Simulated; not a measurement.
# Na4Mg2Pb2, PBE: a self-consistent calculation at fixed positions

Program: an electronic-structure code (development build), plane waves with its own PAW datasets. The cell is strained, with displaced atoms. It was generated, and needn't be a real material.

## Input

Lengths are in Å, energies in eV and positions fractional. Keys for the starting density, mixing and convergence are left out.

```yaml
crystal:
  lattice:
    - [5.061115, -0.005351, 0.001909]
    - [-2.535192, 4.390277, -0.005584]
    - [0.0038, -0.010639, 10.063251]
  atoms:
    - { symbol: Na, position: [0.33846, 0.633791, 0.588101] }
    - { symbol: Na, position: [0.677394, 0.338394, 0.085277] }
    - { symbol: Na, position: [0.357125, 0.636257, 0.923718] }
    - { symbol: Na, position: [0.722525, 0.360561, 0.441795] }
    - { symbol: Mg, position: [0.892614, 0.993712, 0.273972] }
    - { symbol: Mg, position: [0.032381, 0.036969, 0.742773] }
    - { symbol: Pb, position: [0.335798, 0.692477, 0.235607] }
    - { symbol: Pb, position: [0.68499, 0.392175, 0.753242] }
kpoints:
  mp_grid: { grid: [4, 4, 2], shift: [0.0, 0.0, 0.5] }
magnetization:
  spin_polarized: false
scf:
  occupations: { method: fermi_dirac, width: 0.0576 }
  lower_state_search: "off"
hamiltonian:
  pseudopotentials: { kind: paw }
  xc: pbe
basis:
  ecutwfc: 420
```

## Result

- Free energy: -33606.0398 eV per cell, -4200.7550 eV per atom (its zero depends on the PAW datasets)
- Energy extrapolated to zero smearing: -33606.0303 eV per cell
- Valence electrons: 84
- k-points at the start of the run: 16
- Spin: not polarised

Electrons near each atom are the smooth valence density's integral over a sphere (radii in Å: Na 1.40, Mg 1.40, Pb 1.40). The spheres may overlap, only waves up to 11 Å⁻¹ are summed, and the values aren't ionic charges.

| Atom | Electrons |
|---|---|
| Na 1 | 8.29 |
| Na 2 | 8.27 |
| Na 3 | 8.29 |
| Na 4 | 8.29 |
| Mg 5 | 8.98 |
| Mg 6 | 8.88 |
| Pb 7 | 12.20 |
| Pb 8 | 12.20 |

Long-wave Fourier components of the smooth valence density, as its integral over the cell times exp(-iG·r), in electrons:

| h k l | d, Å | Re | Im |
|---|---|---|---|
| 0 0 1 | 10.063 | -0.73 | 1.17 |
| 0 0 2 | 5.032 | -21.1 | -2.02 |
| 1 -1 0 | 4.388 | -6.78 | 5.71 |
| 0 1 0 | 4.388 | -14.4 | 0.73 |
| 1 0 0 | 4.380 | -8.33 | 5.98 |
| 0 1 -1 | 4.025 | -7.71 | 6.34 |
| 1 -1 1 | 4.025 | 8.92 | 7.11 |
| 1 -1 -1 | 4.020 | -9.41 | -6.98 |
| 0 1 1 | 4.019 | 5.61 | -4.53 |
| 1 0 -1 | 4.017 | -5.32 | -2.83 |
| 1 0 1 | 4.016 | -2.99 | -1.40 |
| 0 0 3 | 3.354 | -0.35 | -0.30 |
| 0 1 -2 | 3.310 | -14.6 | -4.89 |
| 1 -1 2 | 3.310 | -13.5 | 0.17 |

This state isn't known to be the ground state.
